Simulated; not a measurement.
# Rb2Cl6V2, PBE +U: a self-consistent calculation at fixed positions

Program: an electronic-structure code (development build), plane waves with its own PAW datasets. The cell is strained, with displaced atoms. It was generated, and needn't be a real material.

## Input

Lengths are in Å, energies in eV and positions fractional. Keys for the starting density, mixing and convergence are left out.

```yaml
crystal:
  lattice:
    - [6.967485, -0.029195, -0.045928]
    - [-3.509026, 6.241201, 0.060698]
    - [-0.038984, 0.036984, 5.92255]
  atoms:
    - { symbol: Rb, position: [0.294265, 0.626585, 0.752848] }
    - { symbol: Rb, position: [0.664962, 0.34802, 0.247983] }
    - { symbol: Cl, position: [0.207788, 0.321551, 0.281121] }
    - { symbol: Cl, position: [0.818209, 0.198374, 0.790819] }
    - { symbol: Cl, position: [0.69853, 0.823578, 0.284643] }
    - { symbol: Cl, position: [0.804978, 0.688542, 0.667315] }
    - { symbol: Cl, position: [0.133226, 0.807635, 0.197605] }
    - { symbol: Cl, position: [0.314991, 0.135322, 0.73535] }
    - { symbol: V, position: [0.002679, 0.028977, 0.984018], spin: 2.0 }
    - { symbol: V, position: [0.005514, 0.0128, 0.447483], spin: -2.0 }
kpoints:
  mp_grid: { grid: [3, 3, 3], shift: [0.5, 0.0, 0.5] }
magnetization:
  spin_polarized: true
scf:
  occupations: { method: fermi_dirac }
hamiltonian:
  pseudopotentials: { kind: paw }
  xc: pbe
  hubbard:
    projectors: all-electron-ortho-atomic
    sites: [{ species: V, l: d, u: 3.69, j: 0.67 }]
    double_counting: amf
basis:
  ecutwfc: 420
```

## Result

- Free energy: -18853.5735 eV per cell, -1885.3574 eV per atom (its zero depends on the PAW datasets)
- Energy extrapolated to zero smearing: -18853.5735 eV per cell
- Valence electrons: 86
- k-points at the start of the run: 14
- Spin: collinear
- Total spin moment of the cell: about 0.0 μB

Electrons near each atom are the smooth valence density's integral over a sphere (radii in Å: Rb 1.40, Cl 1.28, V 1.40). The spheres may overlap, only waves up to 11 Å⁻¹ are summed, and the values aren't ionic charges. The spin moments are the program's own, from other spheres that don't overlap.

| Atom | Electrons | Spin moment, μB |
|---|---|---|
| Rb 1 | 7.44 | 0.00 |
| Rb 2 | 7.45 | 0.00 |
| Cl 3 | 6.37 | -0.01 |
| Cl 4 | 6.24 | 0.01 |
| Cl 5 | 6.41 | -0.02 |
| Cl 6 | 6.28 | 0.00 |
| Cl 7 | 6.26 | 0.00 |
| Cl 8 | 6.28 | 0.01 |
| V 9 | 11.94 | 0.68 |
| V 10 | 12.53 | -0.59 |

Long-wave Fourier components of the smooth valence density, as its integral over the cell times exp(-iG·r), in electrons:

| h k l | d, Å | Re | Im |
|---|---|---|---|
| 0 1 0 | 6.226 | 19.3 | -2.74 |
| 1 -1 0 | 6.101 | 24.7 | -0.49 |
| 1 0 0 | 6.059 | 22.9 | -0.21 |
| 0 0 1 | 5.922 | -1.72 | -2.91 |
| 0 1 1 | 4.317 | 1.55 | -4.43 |
| 1 -1 -1 | 4.287 | -1.20 | 7.37 |
| 0 1 -1 | 4.265 | 2.08 | -1.22 |
| 1 0 -1 | 4.247 | -1.48 | 0.39 |
| 1 0 1 | 4.224 | 4.41 | -4.22 |
| 1 -1 1 | 4.213 | -8.80 | -4.57 |
| 1 -2 0 | 3.579 | 20.0 | -0.26 |
| 1 1 0 | 3.553 | 19.0 | 0.07 |
| 2 -1 0 | 3.483 | 19.0 | 1.84 |
| 0 2 0 | 3.113 | 1.51 | -4.80 |

This state isn't known to be the ground state.
